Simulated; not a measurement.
# SrFeO2, PBE0: a self-consistent calculation at fixed positions

Program: an electronic-structure code (development build), plane waves with its own PAW datasets. The cell matches entry 4124111 of the Crystallography Open Database, at 0.974 times its volume per atom.

## Input

Lengths are in Å, energies in eV and positions fractional. Keys for the starting density, mixing and convergence are left out.

```yaml
crystal:
  lattice:
    - [3.955681, 0.0, 0.0]
    - [0.0, 3.955681, 0.0]
    - [0.0, 0.0, 3.443999]
  atoms:
    - { symbol: Sr, position: [0.5, 0.5, 0.5], spin: 0.0 }
    - { symbol: Fe, position: [0.0, 0.0, 0.0], spin: 4.0 }
    - { symbol: O, position: [0.5, 0.0, 0.0], spin: 0.0 }
    - { symbol: O, position: [0.0, 0.5, 0.0], spin: 0.0 }
kpoints:
  mp_grid: { grid: [5, 5, 5], shift: [0, 0, 0] }
magnetization:
  spin_polarized: true
scf:
  occupations: { method: cold, width: 0.073 }
hamiltonian:
  pseudopotentials: { kind: paw }
  xc: pbe0
basis:
  ecutwfc: 420
```

## Result

- Free energy: -9164.0821 eV per cell, -2291.0205 eV per atom (its zero depends on the PAW datasets)
- Energy extrapolated to zero smearing: -9164.0821 eV per cell
- Valence electrons: 38
- k-points at the start of the run: 18
- Spin: collinear
- Total spin moment of the cell: about 4.0 μB

Electrons near each atom are the smooth valence density's integral over a sphere (radii in Å: Sr 1.40, Fe 1.40, O 0.95). The spheres may overlap, only waves up to 11 Å⁻¹ are summed, and the values aren't ionic charges. The spin moments are the program's own, from other spheres that don't overlap.

| Atom | Electrons | Spin moment, μB |
|---|---|---|
| Sr 1 | 8.12 | -0.01 |
| Fe 2 | 15.79 | 3.43 |
| O 3 | 5.76 | 0.16 |
| O 4 | 5.76 | 0.16 |

Long-wave Fourier components of the smooth valence density, as its integral over the cell times exp(-iG·r), in electrons:

| h k l | d, Å | Re | Im |
|---|---|---|---|
| 0 1 0 | 3.956 | 6.63 | 0.00 |
| 1 0 0 | 3.956 | 6.63 | 0.00 |
| 0 0 1 | 3.444 | 16.5 | 0.00 |
| 1 1 0 | 2.797 | 6.43 | 0.00 |
| 1 -1 0 | 2.797 | 6.43 | 0.00 |
| 0 1 1 | 2.598 | 14.1 | 0.00 |
| 0 1 -1 | 2.598 | 14.1 | 0.00 |
| 1 0 1 | 2.598 | 14.1 | 0.00 |
| 1 0 -1 | 2.598 | 14.1 | 0.00 |
| 1 1 1 | 2.171 | -0.54 | 0.00 |
| 1 1 -1 | 2.171 | -0.54 | 0.00 |
| 1 -1 1 | 2.171 | -0.54 | 0.00 |
| 1 -1 -1 | 2.171 | -0.54 | 0.00 |
| 0 2 0 | 1.978 | 16.7 | 0.00 |

This state isn't known to be the ground state. A hybrid can settle in a wrong state on a partly filled d or f shell, so these values are doubtful.
